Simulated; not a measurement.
# Cu2HgS4, PBE: a self-consistent calculation at fixed positions

Program: an electronic-structure code (development build), plane waves with its own PAW datasets. The cell is a known structure type with other elements put in, at an estimated volume. It was generated, and needn't be a real material.

## Input

Lengths are in Å, energies in eV and positions fractional. Keys for the starting density, mixing and convergence are left out.

```yaml
crystal:
  lattice:
    - [0.0, 5.49862537, 0.0]
    - [5.49862537, 0.0, 0.0]
    - [2.74931269, 2.74931269, -5.13993273]
  atoms:
    - { symbol: Cu, position: [0.5, 0.5, 0.0], spin: 1, spin_axis: [0.28896, 0.54461, -0.78734] }
    - { symbol: Hg, position: [0.0, 0.0, 0.0] }
    - { symbol: Cu, position: [0.75, 0.25, 0.5], spin: 1, spin_axis: [0.10496, -0.09278, -0.99014] }
    - { symbol: S, position: [0.397, 0.417, 0.726] }
    - { symbol: S, position: [0.583, 0.123, 0.274] }
    - { symbol: S, position: [0.877, 0.857, 0.726] }
    - { symbol: S, position: [0.143, 0.603, 0.274] }
kpoints:
  mp_grid: { grid: [4, 4, 4], shift: [0.0, 0.0, 0.0] }
magnetization:
  noncollinear: true
  spin_orbit: false
scf:
  occupations: { method: fermi_dirac }
hamiltonian:
  pseudopotentials: { kind: paw }
  xc: pbe
basis:
  ecutwfc: 420
```

## Result

- Free energy: -30671.1973 eV per cell, -4381.5996 eV per atom (its zero depends on the PAW datasets)
- Energy extrapolated to zero smearing: -30671.0693 eV per cell
- Valence electrons: 82
- k-points at the start of the run: 14
- Spin: spinor wavefunctions, with every site's spin moment under 0.01 μB

Electrons near each atom are the smooth valence density's integral over a sphere (radii in Å: Cu 1.40, Hg 1.40, S 1.32). The spheres may overlap, only waves up to 11 Å⁻¹ are summed, and the values aren't ionic charges.

| Atom | Electrons |
|---|---|
| Cu 1 | 18.75 |
| Hg 2 | 18.61 |
| Cu 3 | 18.58 |
| S 4 | 5.20 |
| S 5 | 5.20 |
| S 6 | 5.20 |
| S 7 | 5.20 |

Long-wave Fourier components of the smooth valence density, as its integral over the cell times exp(-iG·r), in electrons:

| h k l | d, Å | Re | Im |
|---|---|---|---|
| 0 0 1 | 5.140 | 14.0 | 0.00 |
| 0 1 0 | 4.849 | -1.93 | -16.0 |
| 0 1 1 | 4.849 | -1.93 | 16.0 |
| 1 0 0 | 4.849 | -1.93 | 16.0 |
| 1 0 1 | 4.849 | -1.93 | -16.0 |
| 1 1 1 | 3.888 | 14.9 | 0.00 |
| 1 -1 0 | 3.888 | 14.9 | 0.00 |
| 1 1 0 | 3.101 | 42.2 | 10.5 |
| 1 1 2 | 3.101 | 42.2 | -10.5 |
| 1 -1 1 | 3.101 | 42.2 | 10.5 |
| 1 -1 -1 | 3.101 | 42.2 | -10.5 |
| 0 1 2 | 2.908 | -1.09 | -14.5 |
| 0 1 -1 | 2.908 | -1.09 | 14.5 |
| 1 0 2 | 2.908 | -1.09 | 14.5 |

This state isn't known to be the ground state.
